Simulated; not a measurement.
# Bi2Cd2Br2Se4, PBE: a self-consistent calculation at fixed positions

Program: an electronic-structure code (development build), plane waves with its own PAW datasets. The cell is a known structure type with other elements put in, then strained and with its atoms displaced. It was generated, and needn't be a real material.

## Input

Lengths are in Å, energies in eV and positions fractional. Keys for the starting density, mixing and convergence are left out.

```yaml
crystal:
  lattice:
    - [0.010491, 4.109247, -0.005947]
    - [6.620466, -2.037532, 0.007879]
    - [0.144557, 0.01485, -10.054728]
  atoms:
    - { symbol: Bi, position: [0.295058, 0.587584, 0.315176] }
    - { symbol: Bi, position: [0.701126, 0.437165, 0.697482] }
    - { symbol: Cd, position: [0.994626, 0.987763, 0.498331] }
    - { symbol: Cd, position: [0.01096, 0.991689, 0.00557] }
    - { symbol: Br, position: [0.3918, 0.724881, 0.917188] }
    - { symbol: Br, position: [0.670015, 0.287067, 0.074815] }
    - { symbol: Se, position: [0.92214, 0.840565, 0.255798] }
    - { symbol: Se, position: [0.094392, 0.156328, 0.744379] }
    - { symbol: Se, position: [0.344248, 0.711587, 0.5613] }
    - { symbol: Se, position: [0.658643, 0.296206, 0.438748] }
kpoints:
  mp_grid: { grid: [5, 3, 2], shift: [0.5, 0.5, 0.0] }
magnetization:
  spin_polarized: false
scf:
  occupations: { method: fermi_dirac, width: 0.0433 }
  lower_state_search: "off"
hamiltonian:
  pseudopotentials: { kind: paw }
  xc: pbe
basis:
  ecutwfc: 420
```

## Result

- Free energy: -68749.7813 eV per cell, -6874.9781 eV per atom (its zero depends on the PAW datasets)
- Energy extrapolated to zero smearing: -68749.7813 eV per cell
- Valence electrons: 148
- k-points at the start of the run: 16
- Spin: not polarised

Electrons near each atom are the smooth valence density's integral over a sphere (radii in Å: Bi 1.40, Cd 1.40, Br 1.40, Se 1.40). The spheres may overlap, only waves up to 11 Å⁻¹ are summed, and the values aren't ionic charges.

| Atom | Electrons |
|---|---|
| Bi 1 | 12.78 |
| Bi 2 | 12.67 |
| Cd 3 | 18.66 |
| Cd 4 | 18.54 |
| Br 5 | 6.04 |
| Br 6 | 6.03 |
| Se 7 | 15.11 |
| Se 8 | 15.00 |
| Se 9 | 15.07 |
| Se 10 | 14.97 |

Long-wave Fourier components of the smooth valence density, as its integral over the cell times exp(-iG·r), in electrons:

| h k l | d, Å | Re | Im |
|---|---|---|---|
| 0 0 1 | 10.055 | -28.2 | -0.19 |
| 0 1 0 | 6.625 | 19.6 | 4.44 |
| 0 1 1 | 5.567 | 30.5 | -2.90 |
| 0 1 -1 | 5.498 | -6.32 | -0.45 |
| 0 0 2 | 5.027 | 15.1 | 0.82 |
| 0 1 2 | 4.031 | 27.1 | -0.41 |
| 0 1 -2 | 3.979 | 22.3 | 2.66 |
| 1 0 0 | 3.930 | 27.6 | -0.56 |
| 1 -1 0 | 3.919 | 28.2 | -3.67 |
| 1 0 1 | 3.669 | 15.5 | -2.36 |
| 1 -1 -1 | 3.653 | 14.2 | -2.53 |
| 1 0 -1 | 3.652 | 3.09 | 2.33 |
| 1 -1 1 | 3.650 | 7.72 | 0.83 |
| 0 0 3 | 3.352 | 9.09 | -3.73 |

This state isn't known to be the ground state.
